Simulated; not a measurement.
# Na2BeH3TaO3, r2SCAN: a self-consistent calculation at fixed positions

Program: an electronic-structure code (development build), plane waves with its own PAW datasets. The cell is a stack of two films. It was generated, and needn't be a real material.

## Input

Lengths are in Å, energies in eV and positions fractional. Keys for the starting density, mixing and convergence are left out.

```yaml
crystal:
  lattice:
    - [3.673283, -0.07512, 0.015977]
    - [0.089241, -4.14984, -0.008539]
    - [0.030032, 0.013511, 6.710535]
  atoms:
    - { symbol: Na, position: [0.529685, 0.852904, 0.074744] }
    - { symbol: Be, position: [0.06445, 0.332122, 0.086453] }
    - { symbol: H, position: [0.039441, 0.08885, 0.256345] }
    - { symbol: H, position: [0.541494, 0.31784, 0.070861] }
    - { symbol: H, position: [0.042618, 0.589607, 0.272659] }
    - { symbol: Ta, position: [0.404359, 0.122804, 0.795754] }
    - { symbol: Na, position: [0.918667, 0.624253, 0.507987] }
    - { symbol: O, position: [0.382207, 0.636029, 0.806762] }
    - { symbol: O, position: [0.905529, 0.12283, 0.781443] }
    - { symbol: O, position: [0.401063, 0.123156, 0.489712] }
kpoints:
  mp_grid: { grid: [5, 4, 3], shift: [0.0, 0.0, 0.5] }
magnetization:
  spin_polarized: false
scf:
  occupations: { method: fermi_dirac }
  lower_state_search: "off"
hamiltonian:
  pseudopotentials: { kind: paw }
  xc: r2scan
basis:
  ecutwfc: 500
```

## Result

- Free energy: -14767.5742 eV per cell, -1476.7574 eV per atom (its zero depends on the PAW datasets)
- Energy extrapolated to zero smearing: -14767.5632 eV per cell
- Valence electrons: 54
- k-points at the start of the run: 31
- Spin: not polarised

Electrons near each atom are the smooth valence density's integral over a sphere (radii in Å: Na 1.40, Be 1.31, H 0.66, Ta 1.40, O 0.95). The spheres may overlap, only waves up to 11 Å⁻¹ are summed, and the values aren't ionic charges.

| Atom | Electrons |
|---|---|
| Na 1 | 8.87 |
| Be 2 | 1.99 |
| H 3 | 0.62 |
| H 4 | 0.69 |
| H 5 | 0.68 |
| Ta 6 | 12.15 |
| Na 7 | 8.39 |
| O 8 | 5.76 |
| O 9 | 5.97 |
| O 10 | 5.54 |

Long-wave Fourier components of the smooth valence density, as its integral over the cell times exp(-iG·r), in electrons:

| h k l | d, Å | Re | Im |
|---|---|---|---|
| 0 0 1 | 6.710 | 1.48 | 14.5 |
| 0 1 0 | 4.147 | 8.66 | 0.12 |
| 1 0 0 | 3.671 | -9.35 | -3.75 |
| 0 1 -1 | 3.535 | -0.37 | -2.19 |
| 0 1 1 | 3.521 | 12.2 | 4.94 |
| 0 0 2 | 3.355 | 0.83 | 2.18 |
| 1 0 1 | 3.233 | -6.57 | -4.23 |
| 1 0 -1 | 3.208 | -14.5 | 1.67 |
| 1 1 0 | 2.808 | -12.4 | -1.87 |
| 1 -1 0 | 2.693 | -5.57 | -2.15 |
| 0 1 -2 | 2.614 | -8.56 | 8.04 |
| 0 1 2 | 2.603 | 1.78 | 6.84 |
| 1 1 1 | 2.594 | 5.30 | -1.17 |
| 1 1 -1 | 2.587 | 8.31 | -10.4 |

This state isn't known to be the ground state.
